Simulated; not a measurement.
# Sc4Ta2, a composed functional: a self-consistent calculation at fixed positions

Program: an electronic-structure code (development build), plane waves with its own PAW datasets. The cell is a known structure type with other elements put in, at an estimated volume. It was generated, and needn't be a real material.

## Input

Lengths are in Å, energies in eV and positions fractional. Keys for the starting density, mixing and convergence are left out.

```yaml
crystal:
  lattice:
    - [0.0, 3.826173, 3.826173]
    - [3.826173, 0.0, 3.826173]
    - [3.826173, 3.826173, 0.0]
  atoms:
    - { symbol: Sc, position: [0.625, 0.625, 0.625] }
    - { symbol: Sc, position: [0.125, 0.625, 0.625] }
    - { symbol: Sc, position: [0.625, 0.625, 0.125] }
    - { symbol: Sc, position: [0.625, 0.125, 0.625] }
    - { symbol: Ta, position: [0.0, 0.0, 0.0] }
    - { symbol: Ta, position: [0.25, 0.25, 0.25] }
kpoints:
  mp_grid: { grid: [4, 4, 4], shift: [0.0, 0.0, 0.0] }
magnetization:
  spin_polarized: false
scf:
  occupations: { method: fermi_dirac }
  lower_state_search: "off"
hamiltonian:
  pseudopotentials: { kind: paw }
  xc: { exchange: { rpbe: 0.63, slater: 0.37 }, correlation: pbe }
basis:
  ecutwfc: 420
```

## Result

- Free energy: -28080.9912 eV per cell, -4680.1652 eV per atom (its zero depends on the PAW datasets)
- Energy extrapolated to zero smearing: -28080.8365 eV per cell
- Valence electrons: 70
- k-points at the start of the run: 8
- Spin: not polarised

Electrons near each atom are the smooth valence density's integral over a sphere (radii in Å: Sc 1.40, Ta 1.40). The spheres may overlap, only waves up to 11 Å⁻¹ are summed, and the values aren't ionic charges.

| Atom | Electrons |
|---|---|
| Sc 1 | 10.00 |
| Sc 2 | 10.00 |
| Sc 3 | 10.00 |
| Sc 4 | 10.00 |
| Ta 5 | 10.98 |
| Ta 6 | 10.98 |

Long-wave Fourier components of the smooth valence density, as its integral over the cell times exp(-iG·r), in electrons:

| h k l | d, Å | Re | Im |
|---|---|---|---|
| 0 0 1 | 4.418 | -2.43 | 2.43 |
| 0 1 0 | 4.418 | -2.43 | 2.43 |
| 1 0 0 | 4.418 | -2.43 | 2.43 |
| 1 1 1 | 4.418 | -2.43 | -2.43 |
| 0 1 -1 | 2.705 | 11.4 | 0.00 |
| 1 0 -1 | 2.705 | 11.4 | 0.00 |
| 1 1 2 | 2.705 | 11.4 | 0.00 |
| 1 2 1 | 2.705 | 11.4 | 0.00 |
| 1 -1 0 | 2.705 | 11.4 | 0.00 |
| 2 1 1 | 2.705 | 11.4 | 0.00 |
| 0 1 2 | 2.307 | 11.3 | 11.3 |
| 0 2 1 | 2.307 | 11.3 | 11.3 |
| 1 0 2 | 2.307 | 11.3 | 11.3 |
| 1 1 -1 | 2.307 | 11.3 | -11.3 |

This state isn't known to be the ground state.
